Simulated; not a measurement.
# F6CrCs2, PBE: a self-consistent calculation at fixed positions

Program: an electronic-structure code (development build), plane waves with its own PAW datasets. The cell matches entry 1541456 of the Crystallography Open Database, at 0.997 times its volume per atom.

## Input

Lengths are in Å, energies in eV and positions fractional. Keys for the starting density, mixing and convergence are left out.

```yaml
crystal:
  lattice:
    - [0.0, 4.506626, 4.506626]
    - [4.506626, 0.0, 4.506626]
    - [4.506626, 4.506626, 0.0]
  atoms:
    - { symbol: F, position: [0.808, 0.192, 0.192] }
    - { symbol: F, position: [0.192, 0.808, 0.192] }
    - { symbol: F, position: [0.192, 0.808, 0.808] }
    - { symbol: F, position: [0.808, 0.192, 0.808] }
    - { symbol: F, position: [0.192, 0.192, 0.808] }
    - { symbol: F, position: [0.808, 0.808, 0.192] }
    - { symbol: Cr, position: [0.0, 0.0, 0.0] }
    - { symbol: Cs, position: [0.25, 0.25, 0.25] }
    - { symbol: Cs, position: [0.75, 0.75, 0.75] }
kpoints:
  mp_grid: { grid: [4, 4, 4], shift: [0.0, 0.0, 0.0] }
magnetization:
  spin_polarized: false
scf:
  occupations: { method: methfessel_paxton, width: 0.0193 }
  lower_state_search: "off"
hamiltonian:
  pseudopotentials: { kind: paw }
  xc: pbe
basis:
  ecutwfc: 420
```

## Result

- Free energy: -19575.6376 eV per cell, -2175.0708 eV per atom (its zero depends on the PAW datasets)
- Energy extrapolated to zero smearing: -19575.6381 eV per cell
- Valence electrons: 74
- k-points at the start of the run: 8
- Spin: not polarised

Electrons near each atom are the smooth valence density's integral over a sphere (radii in Å: F 0.96, Cr 1.40, Cs 1.40). The spheres may overlap, only waves up to 11 Å⁻¹ are summed, and the values aren't ionic charges.

| Atom | Electrons |
|---|---|
| F 1 | 6.77 |
| F 2 | 6.77 |
| F 3 | 6.77 |
| F 4 | 6.77 |
| F 5 | 6.77 |
| F 6 | 6.77 |
| Cr 7 | 17.14 |
| Cs 8 | 6.69 |
| Cs 9 | 6.69 |

Long-wave Fourier components of the smooth valence density, as its integral over the cell times exp(-iG·r), in electrons:

| h k l | d, Å | Re | Im |
|---|---|---|---|
| 0 1 0 | 5.204 | 25.7 | 0.00 |
| 1 0 0 | 5.204 | 25.7 | 0.00 |
| 1 1 1 | 5.204 | 25.7 | 0.00 |
| 0 0 1 | 5.204 | 25.7 | 0.00 |
| 0 1 1 | 4.507 | 16.5 | 0.00 |
| 1 0 1 | 4.507 | 16.5 | 0.00 |
| 1 1 0 | 4.507 | 16.5 | 0.00 |
| 1 -1 0 | 3.187 | 10.6 | 0.00 |
| 1 2 1 | 3.187 | 10.6 | 0.00 |
| 2 1 1 | 3.187 | 10.6 | 0.00 |
| 0 1 -1 | 3.187 | 10.6 | 0.00 |
| 1 0 -1 | 3.187 | 10.6 | 0.00 |
| 1 1 2 | 3.187 | 10.6 | 0.00 |
| 0 2 1 | 2.718 | 6.75 | 0.00 |

This state isn't known to be the ground state.
